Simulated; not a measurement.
# SrAu5, PBE: a self-consistent calculation at fixed positions

Program: an electronic-structure code (development build), plane waves with its own PAW datasets. The cell is strained, with displaced atoms. It was generated, and needn't be a real material.

## Input

Lengths are in Å, energies in eV and positions fractional. Keys for the starting density, mixing and convergence are left out.

```yaml
crystal:
  lattice:
    - [2.797951, 4.793594, -0.014846]
    - [-2.76893, 4.776838, -0.016208]
    - [0.001118, -0.014707, 4.556036]
  atoms:
    - { symbol: Sr, position: [0.007002, 0.993394, 0.000923] }
    - { symbol: Au, position: [0.336869, 0.329606, 0.999171] }
    - { symbol: Au, position: [0.665453, 0.672775, 0.985448] }
    - { symbol: Au, position: [0.505777, 0.501153, 0.496903] }
    - { symbol: Au, position: [0.499799, 1.8e-05, 0.499445] }
    - { symbol: Au, position: [0.99158, 0.504302, 0.487352] }
kpoints:
  mp_grid: { grid: [4, 4, 4], shift: [0.0, 0.5, 0.5] }
magnetization:
  spin_polarized: false
scf:
  occupations: { method: fermi_dirac }
  lower_state_search: "off"
hamiltonian:
  pseudopotentials: { kind: paw }
  xc: pbe
basis:
  ecutwfc: 420
```

## Result

- Free energy: -69293.2938 eV per cell, -11548.8823 eV per atom (its zero depends on the PAW datasets)
- Energy extrapolated to zero smearing: -69293.2529 eV per cell
- Valence electrons: 105
- k-points at the start of the run: 32
- Spin: not polarised

Electrons near each atom are the smooth valence density's integral over a sphere (radii in Å: Sr 1.40, Au 1.40). The spheres may overlap, only waves up to 11 Å⁻¹ are summed, and the values aren't ionic charges.

| Atom | Electrons |
|---|---|
| Sr 1 | 8.03 |
| Au 2 | 17.92 |
| Au 3 | 17.96 |
| Au 4 | 17.96 |
| Au 5 | 17.98 |
| Au 6 | 17.95 |

Long-wave Fourier components of the smooth valence density, as the integral over the cell of the density times exp(-iG·r), in electrons:

| h k l | d, Å | Re | Im |
|---|---|---|---|
| 1 0 0 | 4.825 | -24.6 | 1.17 |
| 0 1 0 | 4.799 | -23.3 | 0.93 |
| 1 1 0 | 4.785 | -24.6 | -0.87 |
| 0 0 1 | 4.556 | -8.45 | -0.13 |
| 1 0 -1 | 3.317 | 5.76 | 0.08 |
| 0 1 -1 | 3.310 | 6.71 | -0.78 |
| 1 1 -1 | 3.310 | 3.88 | 0.99 |
| 1 0 1 | 3.308 | 3.99 | -2.66 |
| 0 1 1 | 3.298 | 4.82 | 0.43 |
| 1 1 1 | 3.289 | 5.63 | 1.25 |
| 1 -1 0 | 2.783 | 15.0 | -1.55 |
| 2 1 0 | 2.775 | 15.0 | -0.63 |
| 1 2 0 | 2.761 | 14.8 | 0.20 |
| 2 0 0 | 2.412 | 22.3 | 0.16 |

This state isn't known to be the ground state.
